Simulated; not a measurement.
# F6YCs2Na, r2SCAN: a self-consistent calculation at fixed positions

Program: an electronic-structure code (development build), plane waves with its own PAW datasets. The cell is a known structure type with other elements put in, at an estimated volume, with no exact symmetry. It was generated, and needn't be a real material.

## Input

Lengths are in Å, energies in eV and positions fractional. Keys for the starting density, mixing and convergence are left out.

```yaml
crystal:
  lattice:
    - [-0.04158979, 4.51300829, 4.51464554]
    - [4.47489654, -0.00409662, 4.47715237]
    - [4.42292751, 4.4235461, 0.0478724]
  atoms:
    - { symbol: F, position: [0.736374, 0.262372, 0.286392] }
    - { symbol: F, position: [0.273548, 0.745098, 0.219387] }
    - { symbol: F, position: [0.250453, 0.741235, 0.792018] }
    - { symbol: F, position: [0.746001, 0.251952, 0.749303] }
    - { symbol: F, position: [0.243786, 0.23403, 0.72692] }
    - { symbol: F, position: [0.784855, 0.723239, 0.264681] }
    - { symbol: "Y", position: [0.016052, 0.997137, 0.999717] }
    - { symbol: Cs, position: [0.230044, 0.257481, 0.216995] }
    - { symbol: Cs, position: [0.762171, 0.763917, 0.741928] }
    - { symbol: Na, position: [0.477346, 0.494095, 0.458821] }
kpoints:
  mp_grid: { grid: [4, 4, 4], shift: [0.0, 0.5, 0.0] }
magnetization:
  spin_polarized: false
scf:
  occupations: { method: fermi_dirac }
  lower_state_search: "off"
hamiltonian:
  pseudopotentials: { kind: paw }
  xc: r2scan
basis:
  ecutwfc: 500
```

## Result

- Free energy: -21595.9805 eV per cell, -2159.5980 eV per atom (its zero depends on the PAW datasets)
- Energy extrapolated to zero smearing: -21595.9805 eV per cell
- Valence electrons: 80
- k-points at the start of the run: 32
- Spin: not polarised

Electrons near each atom are the smooth valence density's integral over a sphere (radii in Å: F 0.96, Y 1.40, Cs 1.40, Na 1.40). The spheres may overlap, only waves up to 11 Å⁻¹ are summed, and the values aren't ionic charges.

| Atom | Electrons |
|---|---|
| F 1 | 6.76 |
| F 2 | 6.77 |
| F 3 | 6.76 |
| F 4 | 6.71 |
| F 5 | 6.77 |
| F 6 | 6.73 |
| Y 7 | 9.02 |
| Cs 8 | 6.71 |
| Cs 9 | 6.70 |
| Na 10 | 8.93 |

Long-wave Fourier components of the smooth valence density, as the integral over the cell of the density times exp(-iG·r), in electrons:

| h k l | d, Å | Re | Im |
|---|---|---|---|
| 1 0 0 | 5.227 | 1.32 | -1.87 |
| 0 1 0 | 5.169 | -1.30 | -0.26 |
| 1 1 1 | 5.163 | 1.57 | -3.87 |
| 0 0 1 | 5.089 | 1.10 | -1.87 |
| 1 1 0 | 4.471 | 17.2 | 0.34 |
| 1 0 1 | 4.469 | 16.2 | -3.26 |
| 0 1 1 | 4.469 | 17.0 | 8.45 |
| 1 -1 0 | 3.194 | 7.28 | -1.70 |
| 2 1 1 | 3.192 | 6.64 | 1.83 |
| 1 2 1 | 3.165 | 7.33 | 3.86 |
| 1 0 -1 | 3.157 | 7.64 | -5.79 |
| 0 1 -1 | 3.131 | 7.03 | -0.21 |
| 1 1 2 | 3.127 | 6.11 | 9.78 |
| 2 0 1 | 2.724 | 1.38 | -4.90 |

This state isn't known to be the ground state.
